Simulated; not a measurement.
# Sr2Zn2P2F2, LDA: a self-consistent calculation at fixed positions

Program: an electronic-structure code (development build), plane waves with its own PAW datasets. The cell is a known structure type with other elements put in, then strained and with its atoms displaced. It was generated, and needn't be a real material.

## Input

Lengths are in Å, energies in eV and positions fractional. Keys for the starting density, mixing and convergence are left out.

```yaml
crystal:
  lattice:
    - [3.982679, 0.023573, -0.009459]
    - [0.023573, 3.943808, 0.028991]
    - [-0.021524, 0.065966, 8.96152]
  atoms:
    - { symbol: Sr, position: [0.290542, 0.259432, 0.353993] }
    - { symbol: Sr, position: [0.722924, 0.790979, 0.673195] }
    - { symbol: Zn, position: [0.32867, 0.714521, 0.987336] }
    - { symbol: Zn, position: [0.723925, 0.22399, 0.024493] }
    - { symbol: P, position: [0.72627, 0.705397, 0.158631] }
    - { symbol: P, position: [0.32212, 0.277654, 0.874946] }
    - { symbol: F, position: [0.322514, 0.766266, 0.488493] }
    - { symbol: F, position: [0.756519, 0.204196, 0.521959] }
kpoints:
  mp_grid: { grid: [5, 5, 2], shift: [0.5, 0.0, 0.5] }
magnetization:
  spin_polarized: false
scf:
  occupations: { method: cold, width: 0.0166 }
  lower_state_search: "off"
hamiltonian:
  pseudopotentials: { kind: paw }
  xc: lda
basis:
  ecutwfc: 420
```

## Result

- Free energy: -16428.2495 eV per cell, -2053.5312 eV per atom (its zero depends on the PAW datasets)
- Energy extrapolated to zero smearing: -16428.2495 eV per cell
- Valence electrons: 68
- k-points at the start of the run: 25
- Spin: not polarised

Electrons near each atom are the smooth valence density's integral over a sphere (radii in Å: Sr 1.40, Zn 1.40, P 1.39, F 0.96). The spheres may overlap, only waves up to 11 Å⁻¹ are summed, and the values aren't ionic charges.

| Atom | Electrons |
|---|---|
| Sr 1 | 8.12 |
| Sr 2 | 8.21 |
| Zn 3 | 12.03 |
| Zn 4 | 11.92 |
| P 5 | 4.78 |
| P 6 | 5.13 |
| F 7 | 6.74 |
| F 8 | 6.74 |

Long-wave Fourier components of the smooth valence density, as its integral over the cell times exp(-iG·r), in electrons:

| h k l | d, Å | Re | Im |
|---|---|---|---|
| 0 0 1 | 8.961 | 5.17 | -0.20 |
| 0 0 2 | 4.480 | 24.8 | -0.98 |
| 1 0 0 | 3.982 | -13.0 | 2.03 |
| 0 1 0 | 3.943 | 1.67 | -0.15 |
| 1 0 -1 | 3.646 | 1.46 | 0.95 |
| 1 0 1 | 3.633 | -7.81 | 0.71 |
| 0 1 1 | 3.629 | -10.3 | 1.79 |
| 0 1 -1 | 3.590 | 2.16 | -1.47 |
| 0 0 3 | 2.987 | 11.1 | -2.06 |
| 1 0 -2 | 2.984 | -23.8 | 0.52 |
| 0 1 2 | 2.982 | 6.60 | -3.67 |
| 1 0 2 | 2.969 | 10.6 | -2.80 |
| 0 1 -2 | 2.939 | -4.12 | 0.64 |
| 1 1 0 | 2.819 | 14.1 | 0.92 |

This state isn't known to be the ground state.
